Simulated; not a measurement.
# Au2H2Sr4, PBE with spin-orbit coupling: a self-consistent calculation at fixed positions

Program: an electronic-structure code (development build), plane waves with its own PAW datasets. The cell is a known structure type with other elements put in, at an estimated volume. It was generated, and needn't be a real material.

## Input

Lengths are in Å, energies in eV and positions fractional. Keys for the starting density, mixing and convergence are left out.

```yaml
crystal:
  lattice:
    - [3.776896, 0.0, 0.0]
    - [1.888448, -9.469644, 0.0]
    - [0.0, 0.0, -5.225868]
  atoms:
    - { symbol: Au, position: [0.041, 0.918, 0.75] }
    - { symbol: Au, position: [0.959, 0.082, 0.25] }
    - { symbol: H, position: [0.8, 0.4, 0.75] }
    - { symbol: H, position: [0.2, 0.6, 0.25] }
    - { symbol: Sr, position: [0.215, 0.57, 0.75] }
    - { symbol: Sr, position: [0.785, 0.43, 0.25] }
    - { symbol: Sr, position: [0.401, 0.198, 0.75] }
    - { symbol: Sr, position: [0.599, 0.802, 0.25] }
kpoints:
  mp_grid: { grid: [5, 2, 4], shift: [0.0, 0.0, 0.0] }
magnetization:
  noncollinear: true
  spin_orbit: true
scf:
  occupations: { method: cold, width: 0.0674 }
hamiltonian:
  pseudopotentials: { kind: paw_fr }
  xc: pbe
basis:
  ecutwfc: 420
```

## Result

- Free energy: -40587.4817 eV per cell, -5073.4352 eV per atom (its zero depends on the PAW datasets)
- Energy extrapolated to zero smearing: -40587.4805 eV per cell
- Valence electrons: 80
- k-points at the start of the run: 18
- Spin: spinor wavefunctions, with every site's spin moment under 0.01 μB

Electrons near each atom are the smooth valence density's integral over a sphere (radii in Å: Au 1.40, H 0.66, Sr 1.40). The spheres may overlap, only waves up to 11 Å⁻¹ are summed, and the values aren't ionic charges.

| Atom | Electrons |
|---|---|
| Au 1 | 17.77 |
| Au 2 | 17.77 |
| H 3 | 0.64 |
| H 4 | 0.64 |
| Sr 5 | 8.16 |
| Sr 6 | 8.16 |
| Sr 7 | 8.04 |
| Sr 8 | 8.04 |

Long-wave Fourier components of the smooth valence density, as its integral over the cell times exp(-iG·r), in electrons:

| h k l | d, Å | Re | Im |
|---|---|---|---|
| 0 1 0 | 9.470 | 19.3 | 0.00 |
| 0 2 0 | 4.735 | 14.4 | 0.00 |
| 0 1 1 | 4.575 | -7.13 | 0.00 |
| 0 1 -1 | 4.575 | 7.13 | 0.00 |
| 1 0 0 | 3.704 | 20.3 | 0.00 |
| 1 1 0 | 3.704 | 20.3 | 0.00 |
| 0 2 1 | 3.509 | -9.30 | 0.00 |
| 0 2 -1 | 3.509 | 9.30 | 0.00 |
| 1 2 0 | 3.241 | 13.3 | 0.00 |
| 1 -1 0 | 3.241 | 13.3 | 0.00 |
| 0 3 0 | 3.156 | -9.54 | 0.00 |
| 1 0 1 | 3.022 | 19.0 | 0.00 |
| 1 0 -1 | 3.022 | -19.0 | 0.00 |
| 1 1 1 | 3.022 | -19.0 | 0.00 |

This state isn't known to be the ground state.
